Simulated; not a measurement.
# B3N6LiSr4, a composed functional: a self-consistent calculation at fixed positions

Program: an electronic-structure code (development build), plane waves with its own PAW datasets. The cell is a slab in vacuum. It was generated, and needn't be a real material.

## Input

Lengths are in Å, energies in eV and positions fractional. Keys for the starting density, mixing and convergence are left out.

```yaml
crystal:
  lattice:
    - [6.620706, 0.0, 0.0]
    - [-2.086489, -6.314065, 0.0]
    - [0.0, 0.0, 21.49857396]
  atoms:
    - { symbol: B, position: [0.043311, 0.964775, 0.3988029] }
    - { symbol: B, position: [0.542038, 0.447649, 0.40092754] }
    - { symbol: B, position: [0.815301, 0.227593, 0.52635214] }
    - { symbol: "N", position: [0.460264, 0.552691, 0.60462494] }
    - { symbol: "N", position: [0.119272, 0.874007, 0.60253527] }
    - { symbol: "N", position: [0.140047, 0.873317, 0.44205013] }
    - { symbol: "N", position: [0.432924, 0.524633, 0.44419903] }
    - { symbol: "N", position: [0.592598, 0.022537, 0.52464857] }
    - { symbol: "N", position: [0.003954, 0.390311, 0.52496831] }
    - { symbol: Li, position: [0.292044, 0.709012, 0.52444375] }
    - { symbol: Sr, position: [0.039128, 0.461957, 0.39749114] }
    - { symbol: Sr, position: [0.298796, 0.196373, 0.52409404] }
    - { symbol: Sr, position: [0.562647, 0.956242, 0.39537506] }
    - { symbol: Sr, position: [0.801699, 0.721953, 0.5189241] }
kpoints:
  mp_grid: { grid: [3, 3, 1], shift: [0.0, 0.5, 0.0] }
magnetization:
  spin_polarized: false
scf:
  occupations: { method: fermi_dirac }
  lower_state_search: "off"
hamiltonian:
  pseudopotentials: { kind: paw }
  xc:
    exchange: { pbe: { weight: 1.0, kappa: 1.208, mu: 0.2172 } }
    correlation: pbe
efield:
  axis: 3
  dipole_correction: true
basis:
  ecutwfc: 420
```

## Result

- Free energy: -17169.4857 eV per cell, -1226.3918 eV per atom (its zero depends on the PAW datasets)
- Energy extrapolated to zero smearing: -17169.1942 eV per cell
- Valence electrons: 82
- k-points at the start of the run: 5
- Spin: not polarised

Electrons near each atom are the smooth valence density's integral over a sphere (radii in Å: B 1.15, N 1.02, Li 1.40, Sr 1.40). The spheres may overlap, only waves up to 11 Å⁻¹ are summed, and the values aren't ionic charges.

| Atom | Electrons |
|---|---|
| B 1 | 3.22 |
| B 2 | 3.22 |
| B 3 | 3.44 |
| N 4 | 4.22 |
| N 5 | 4.26 |
| N 6 | 4.97 |
| N 7 | 4.96 |
| N 8 | 4.66 |
| N 9 | 4.94 |
| Li 10 | 2.61 |
| Sr 11 | 7.98 |
| Sr 12 | 8.07 |
| Sr 13 | 7.97 |
| Sr 14 | 8.02 |

Long-wave Fourier components of the smooth valence density, as its integral over the cell times exp(-iG·r), in electrons:

| h k l | d, Å | Re | Im |
|---|---|---|---|
| 0 0 1 | 21.499 | -72.6 | -7.39 |
| 0 0 2 | 10.749 | 49.0 | 10.2 |
| 0 0 3 | 7.166 | -21.6 | -6.96 |
| 0 1 0 | 6.314 | -0.47 | 5.59 |
| 1 0 0 | 6.286 | -0.83 | -6.57 |
| 0 1 1 | 6.058 | -0.48 | -4.44 |
| 0 1 -1 | 6.058 | 1.01 | -4.29 |
| 1 0 1 | 6.034 | 1.84 | 5.21 |
| 1 0 -1 | 6.034 | -0.74 | 5.90 |
| 0 1 2 | 5.444 | 0.78 | 1.00 |
| 0 1 -2 | 5.444 | -0.21 | 1.54 |
| 1 0 2 | 5.426 | -1.24 | -2.52 |
| 1 0 -2 | 5.426 | 1.48 | -3.25 |
| 1 -1 0 | 5.378 | -0.09 | 0.73 |

This state isn't known to be the ground state.
